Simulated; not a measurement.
# Bi4Cd6I4Se8Cl2O2H2, r2SCAN: a self-consistent calculation at fixed positions

Program: an electronic-structure code (development build), plane waves with its own PAW datasets. The cell is a stack of two films. It was generated, and needn't be a real material.

## Input

Lengths are in Å, energies in eV and positions fractional. Keys for the starting density, mixing and convergence are left out.

```yaml
crystal:
  lattice:
    - [10.322744, -0.072442, -0.077315]
    - [-0.027797, 4.039188, 0.051875]
    - [-0.137964, 0.241239, 18.615461]
  atoms:
    - { symbol: Bi, position: [0.591786, 0.0327, 0.139577] }
    - { symbol: Bi, position: [0.597591, 0.530551, 0.539267] }
    - { symbol: Bi, position: [0.962088, 0.535857, 0.083982] }
    - { symbol: Bi, position: [0.971348, 0.034153, 0.48109] }
    - { symbol: Cd, position: [0.781864, 0.527437, 0.311665] }
    - { symbol: Cd, position: [0.793687, 0.030725, 0.709058] }
    - { symbol: Cd, position: [0.279599, 0.536265, 0.309741] }
    - { symbol: Cd, position: [0.291043, 0.034148, 0.709265] }
    - { symbol: I, position: [0.199705, 0.030837, 0.199762] }
    - { symbol: I, position: [0.213275, 0.534069, 0.597507] }
    - { symbol: I, position: [0.350699, 0.531873, 0.02594] }
    - { symbol: I, position: [0.359062, 0.029534, 0.42395] }
    - { symbol: Se, position: [0.534072, 0.526485, 0.247522] }
    - { symbol: Se, position: [0.547103, 0.02865, 0.645798] }
    - { symbol: Se, position: [0.026162, 0.531133, 0.373723] }
    - { symbol: Se, position: [0.036308, 0.033571, 0.772275] }
    - { symbol: Se, position: [0.835976, 0.021068, 0.19877] }
    - { symbol: Se, position: [0.847177, 0.525365, 0.596508] }
    - { symbol: Se, position: [0.714832, 0.535153, 0.025778] }
    - { symbol: Se, position: [0.726278, 0.02547, 0.423704] }
    - { symbol: Cd, position: [0.069606, 0.139807, 0.950422] }
    - { symbol: Cd, position: [0.566743, 0.145226, 0.842164] }
    - { symbol: Cl, position: [0.402399, 0.142591, 0.948363] }
    - { symbol: Cl, position: [0.904062, 0.143513, 0.840768] }
    - { symbol: O, position: [0.167092, 0.64461, 0.894783] }
    - { symbol: O, position: [0.665983, 0.6437, 0.897088] }
    - { symbol: H, position: [0.065228, 0.639998, 0.894528] }
    - { symbol: H, position: [0.568126, 0.642948, 0.893492] }
kpoints:
  mp_grid: { grid: [2, 5, 1], shift: [0.5, 0.0, 0.5] }
magnetization:
  spin_polarized: false
scf:
  occupations: { method: fermi_dirac, width: 0.1023 }
  lower_state_search: "off"
hamiltonian:
  pseudopotentials: { kind: paw }
  xc: r2scan
basis:
  ecutwfc: 500
```

## Result

- Free energy: -176527.7027 eV per cell, -6304.5608 eV per atom (its zero depends on the PAW datasets)
- Energy extrapolated to zero smearing: -176527.6271 eV per cell
- Valence electrons: 404
- k-points at the start of the run: 5
- Spin: not polarised

Electrons near each atom are the smooth valence density's integral over a sphere (radii in Å: Bi 1.40, Cd 1.40, I 1.40, Se 1.40, Cl 1.28, O 0.95, H 0.66). The spheres may overlap, only waves up to 11 Å⁻¹ are summed, and the values aren't ionic charges.

| Atom | Electrons |
|---|---|
| Bi 1 | 12.62 |
| Bi 2 | 12.60 |
| Bi 3 | 12.62 |
| Bi 4 | 12.62 |
| Cd 5 | 18.53 |
| Cd 6 | 18.54 |
| Cd 7 | 18.52 |
| Cd 8 | 18.51 |
| I 9 | 15.11 |
| I 10 | 15.09 |
| I 11 | 15.16 |
| I 12 | 15.10 |
| Se 13 | 14.95 |
| Se 14 | 14.93 |
| Se 15 | 14.96 |
| Se 16 | 15.41 |
| Se 17 | 14.94 |
| Se 18 | 14.95 |
| Se 19 | 14.82 |
| Se 20 | 14.96 |
| Cd 21 | 18.57 |
| Cd 22 | 18.55 |
| Cl 23 | 6.35 |
| Cl 24 | 6.54 |
| O 25 | 5.65 |
| O 26 | 5.68 |
| H 27 | 0.90 |
| H 28 | 0.99 |

Long-wave Fourier components of the smooth valence density, as its integral over the cell times exp(-iG·r), in electrons:

| h k l | d, Å | Re | Im |
|---|---|---|---|
| 0 0 1 | 18.609 | -12.2 | -7.73 |
| 1 0 0 | 10.321 | 5.13 | 22.3 |
| 0 0 2 | 9.305 | -17.9 | 2.13 |
| 1 0 -1 | 9.082 | -4.16 | -8.93 |
| 1 0 1 | 8.970 | 1.30 | -6.01 |
| 1 0 -2 | 6.962 | -6.70 | -12.3 |
| 1 0 2 | 6.861 | 16.2 | 11.5 |
| 0 0 3 | 6.203 | 33.6 | 8.99 |
| 1 0 -3 | 5.351 | -7.02 | -5.57 |
| 1 0 3 | 5.283 | 8.04 | -40.2 |
| 2 0 0 | 5.161 | -27.9 | -4.58 |
| 2 0 -1 | 4.992 | 7.45 | -44.5 |
| 2 0 1 | 4.954 | 41.0 | -3.35 |
| 0 0 4 | 4.652 | -0.77 | 13.7 |

This state isn't known to be the ground state.
